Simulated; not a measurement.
# Ni5Eu, r2SCAN +U: a self-consistent calculation at fixed positions

Program: an electronic-structure code (development build), plane waves with its own PAW datasets. The cell is strained, with displaced atoms. It was generated, and needn't be a real material.

## Input

Lengths are in Å, energies in eV and positions fractional. Keys for the starting density, mixing and convergence are left out.

```yaml
crystal:
  lattice:
    - [2.431243, 4.190096, -0.001496]
    - [-2.430974, 4.189941, -0.001646]
    - [0.00012, -0.00145, 3.900687]
  atoms:
    - { symbol: Ni, position: [0.344763, 0.34107, 0.006866] }
    - { symbol: Ni, position: [0.650955, 0.673714, 0.969975] }
    - { symbol: Eu, position: [0.000909, 0.99655, 0.989735] }
    - { symbol: Ni, position: [0.506574, 0.514953, 0.481898] }
    - { symbol: Ni, position: [0.486016, 0.992054, 0.517512] }
    - { symbol: Ni, position: [0.022212, 0.486445, 0.505361] }
kpoints:
  mp_grid: { grid: [4, 4, 5], shift: [0.5, 0.5, 0.0] }
magnetization:
  spin_polarized: false
scf:
  occupations: { method: methfessel_paxton, width: 0.1178 }
hamiltonian:
  pseudopotentials: { kind: paw }
  xc: r2scan
  hubbard:
    projectors: atomic
    sites:
      - { species: Eu, l: f, u_eff: 5.86 }
      - { species: Ni, l: d, u_eff: 6.21 }
basis:
  ecutwfc: 500
```

## Result

- Free energy: -37987.7571 eV per cell, -6331.2928 eV per atom (its zero depends on the PAW datasets)
- Energy extrapolated to zero smearing: -37987.7569 eV per cell
- Valence electrons: 107
- k-points at the start of the run: 40
- Spin: not polarised

Electrons near each atom are the smooth valence density's integral over a sphere (radii in Å: Ni 1.38, Eu 1.40). The spheres may overlap, only waves up to 11 Å⁻¹ are summed, and the values aren't ionic charges.

| Atom | Electrons |
|---|---|
| Ni 1 | 18.05 |
| Ni 2 | 18.13 |
| Eu 3 | 14.65 |
| Ni 4 | 18.13 |
| Ni 5 | 18.12 |
| Ni 6 | 18.01 |

Eigenvalues of the Hubbard occupation matrices (for one spin):

- Ni 1 3d: 0.90 0.91 0.93 0.95 0.95
- Ni 2 3d: 0.90 0.91 0.93 0.95 0.95
- Eu 3 4f: 0.01 0.01 0.01 0.01 1.00 1.00 1.00
- Ni 4 3d: 0.87 0.93 0.94 0.94 0.96
- Ni 5 3d: 0.86 0.93 0.94 0.95 0.96
- Ni 6 3d: 0.86 0.93 0.94 0.94 0.96

Long-wave Fourier components of the smooth valence density, as its integral over the cell times exp(-iG·r), in electrons:

| h k l | d, Å | Re | Im |
|---|---|---|---|
| 1 0 0 | 4.206 | -21.3 | -3.21 |
| 0 1 0 | 4.205 | -19.0 | 1.90 |
| 1 1 0 | 4.190 | -16.6 | -2.76 |
| 0 0 1 | 3.901 | -3.68 | 3.41 |
| 0 1 -1 | 2.861 | 11.6 | -2.43 |
| 1 0 -1 | 2.860 | 9.41 | 2.11 |
| 1 0 1 | 2.860 | 4.87 | 1.99 |
| 0 1 1 | 2.859 | 6.38 | 2.12 |
| 1 1 -1 | 2.856 | 8.46 | 7.38 |
| 1 1 1 | 2.854 | 13.9 | -0.13 |
| 1 -1 0 | 2.431 | 19.8 | 4.16 |
| 2 1 0 | 2.422 | 19.4 | 6.82 |
| 1 2 0 | 2.422 | 20.0 | -0.78 |
| 2 0 0 | 2.103 | 30.9 | -2.31 |

This state isn't known to be the ground state.
